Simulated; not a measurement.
# Re2Pb2Cl2O8, a composed functional: a self-consistent calculation at fixed positions

Program: an electronic-structure code (development build), plane waves with its own PAW datasets. The cell is disordered. It was generated, and needn't be a real material.

## Input

Lengths are in Å, energies in eV and positions fractional. Keys for the starting density, mixing and convergence are left out.

```yaml
crystal:
  lattice:
    - [6.055591, -0.070776, -0.011083]
    - [-0.299112, 6.60776, 0.511209]
    - [1.680481, -0.751873, 6.782454]
  atoms:
    - { symbol: Re, position: [0.42711, 0.025238, 0.331051] }
    - { symbol: Re, position: [0.205859, 0.260495, 0.779907] }
    - { symbol: Pb, position: [0.761264, 0.90942, 0.877638] }
    - { symbol: Pb, position: [0.899205, 0.78271, 0.371734] }
    - { symbol: Cl, position: [0.391232, 0.583092, 0.467173] }
    - { symbol: Cl, position: [0.742248, 0.274226, 0.552969] }
    - { symbol: O, position: [0.372832, 0.842574, 0.730395] }
    - { symbol: O, position: [0.560337, 0.555991, 0.757946] }
    - { symbol: O, position: [0.822729, 0.279954, 0.126001] }
    - { symbol: O, position: [0.07182, 0.390209, 0.290027] }
    - { symbol: O, position: [0.647082, 0.560228, 0.13874] }
    - { symbol: O, position: [0.943163, 0.559274, 0.684679] }
    - { symbol: O, position: [0.183937, 0.944456, 0.037397] }
    - { symbol: O, position: [0.332605, 0.667067, 0.088541] }
kpoints:
  mp_grid: { grid: [3, 3, 3], shift: [0.5, 0.5, 0.5] }
magnetization:
  spin_polarized: false
scf:
  occupations: { method: fermi_dirac }
  lower_state_search: "off"
hamiltonian:
  pseudopotentials: { kind: paw }
  xc:
    exchange: { pbe: { weight: 1.0, kappa: 0.668, mu: 0.2414 } }
    correlation: pbesol
basis:
  ecutwfc: 420
```

## Result

- Free energy: -52407.6827 eV per cell, -3743.4059 eV per atom (its zero depends on the PAW datasets)
- Energy extrapolated to zero smearing: -52407.2728 eV per cell
- Valence electrons: 120
- k-points at the start of the run: 14
- Spin: not polarised

Electrons near each atom are the smooth valence density's integral over a sphere (radii in Å: Re 1.40, Pb 1.40, Cl 1.28, O 0.95). The spheres may overlap, only waves up to 11 Å⁻¹ are summed, and the values aren't ionic charges.

| Atom | Electrons |
|---|---|
| Re 1 | 12.78 |
| Re 2 | 12.68 |
| Pb 3 | 11.68 |
| Pb 4 | 11.69 |
| Cl 5 | 5.91 |
| Cl 6 | 5.95 |
| O 7 | 5.20 |
| O 8 | 5.19 |
| O 9 | 5.16 |
| O 10 | 5.16 |
| O 11 | 5.18 |
| O 12 | 5.26 |
| O 13 | 5.24 |
| O 14 | 5.15 |

Long-wave Fourier components of the smooth valence density, as its integral over the cell times exp(-iG·r), in electrons:

| h k l | d, Å | Re | Im |
|---|---|---|---|
| 0 0 1 | 6.822 | -1.38 | 0.15 |
| 0 1 0 | 6.620 | 2.44 | 8.63 |
| 1 0 0 | 5.874 | -2.70 | -0.11 |
| 1 0 1 | 5.086 | 3.22 | 0.05 |
| 0 1 -1 | 4.825 | 0.93 | 4.30 |
| 0 1 1 | 4.681 | 9.79 | -2.16 |
| 1 -1 0 | 4.503 | 2.76 | 2.40 |
| 1 1 0 | 4.293 | -10.7 | -9.06 |
| 1 -1 1 | 4.165 | -2.11 | 22.4 |
| 1 0 -1 | 4.007 | -1.31 | -0.14 |
| 1 1 1 | 3.914 | 8.77 | -10.5 |
| 1 -1 -1 | 3.451 | 16.2 | -5.19 |
| 0 0 2 | 3.411 | -17.5 | 9.41 |
| 1 1 -1 | 3.405 | 7.71 | -3.66 |

This state isn't known to be the ground state.
